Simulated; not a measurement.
# Ag2U2Cs2S6, r2SCAN: a self-consistent calculation at fixed positions

Program: an electronic-structure code (development build), plane waves with its own PAW datasets. The cell is a known structure type with other elements put in, at an estimated volume. It was generated, and needn't be a real material.

## Input

Lengths are in Å, energies in eV and positions fractional. Keys for the starting density, mixing and convergence are left out.

```yaml
crystal:
  lattice:
    - [4.174293, 0.0, 0.0]
    - [2.087147, -7.400297, 0.0]
    - [0.0, 0.0, -10.701464]
  atoms:
    - { symbol: Ag, position: [0.45505, 0.0899, 0.25] }
    - { symbol: Ag, position: [0.54495, 0.9101, 0.75] }
    - { symbol: U, position: [0.0, 0.0, 0.5] }
    - { symbol: U, position: [0.0, 0.0, 0.0] }
    - { symbol: Cs, position: [0.74088, 0.51824, 0.25] }
    - { symbol: Cs, position: [0.25912, 0.48176, 0.75] }
    - { symbol: S, position: [0.0605, 0.879, 0.25] }
    - { symbol: S, position: [0.9395, 0.121, 0.75] }
    - { symbol: S, position: [0.3762, 0.2476, 0.4609] }
    - { symbol: S, position: [0.6238, 0.7524, 0.9609] }
    - { symbol: S, position: [0.6238, 0.7524, 0.5391] }
    - { symbol: S, position: [0.3762, 0.2476, 0.0391] }
kpoints:
  mp_grid: { grid: [5, 3, 2], shift: [0.5, 0.0, 0.5] }
magnetization:
  spin_polarized: false
scf:
  occupations: { method: gaussian, width: 0.0383 }
  lower_state_search: standard
hamiltonian:
  pseudopotentials: { kind: paw }
  xc: r2scan
basis:
  ecutwfc: 500
```

## Result

- Free energy: -60227.5050 eV per cell, -5018.9587 eV per atom (its zero depends on the PAW datasets)
- Energy extrapolated to zero smearing: -60227.4966 eV per cell
- Valence electrons: 120
- k-points at the start of the run: 8
- Spin: not polarised

Electrons near each atom are the smooth valence density's integral over a sphere (radii in Å: Ag 1.40, U 1.40, Cs 1.40, S 1.32). The spheres may overlap, only waves up to 11 Å⁻¹ are summed, and the values aren't ionic charges.

| Atom | Electrons |
|---|---|
| Ag 1 | 18.11 |
| Ag 2 | 18.11 |
| U 3 | 10.77 |
| U 4 | 10.77 |
| Cs 5 | 6.70 |
| Cs 6 | 6.70 |
| S 7 | 5.39 |
| S 8 | 5.39 |
| S 9 | 5.35 |
| S 10 | 5.35 |
| S 11 | 5.35 |
| S 12 | 5.35 |

Long-wave Fourier components of the smooth valence density, as the integral over the cell of the density times exp(-iG·r), in electrons:

| h k l | d, Å | Re | Im |
|---|---|---|---|
| 0 1 0 | 7.400 | 46.6 | 0.00 |
| 0 1 1 | 6.087 | -14.6 | 0.00 |
| 0 1 -1 | 6.087 | 14.6 | 0.00 |
| 0 0 2 | 5.351 | -17.9 | 0.00 |
| 0 1 2 | 4.336 | -4.66 | 0.00 |
| 0 1 -2 | 4.336 | -4.66 | 0.00 |
| 1 0 0 | 4.018 | -17.4 | 0.00 |
| 1 1 0 | 4.018 | -17.4 | 0.00 |
| 1 0 1 | 3.761 | -4.58 | 0.00 |
| 1 0 -1 | 3.761 | 4.58 | 0.00 |
| 1 1 1 | 3.761 | 4.57 | 0.00 |
| 1 1 -1 | 3.761 | -4.57 | 0.00 |
| 0 2 0 | 3.700 | 21.1 | 0.00 |
| 0 2 1 | 3.497 | -20.4 | 0.00 |

This state isn't known to be the ground state.
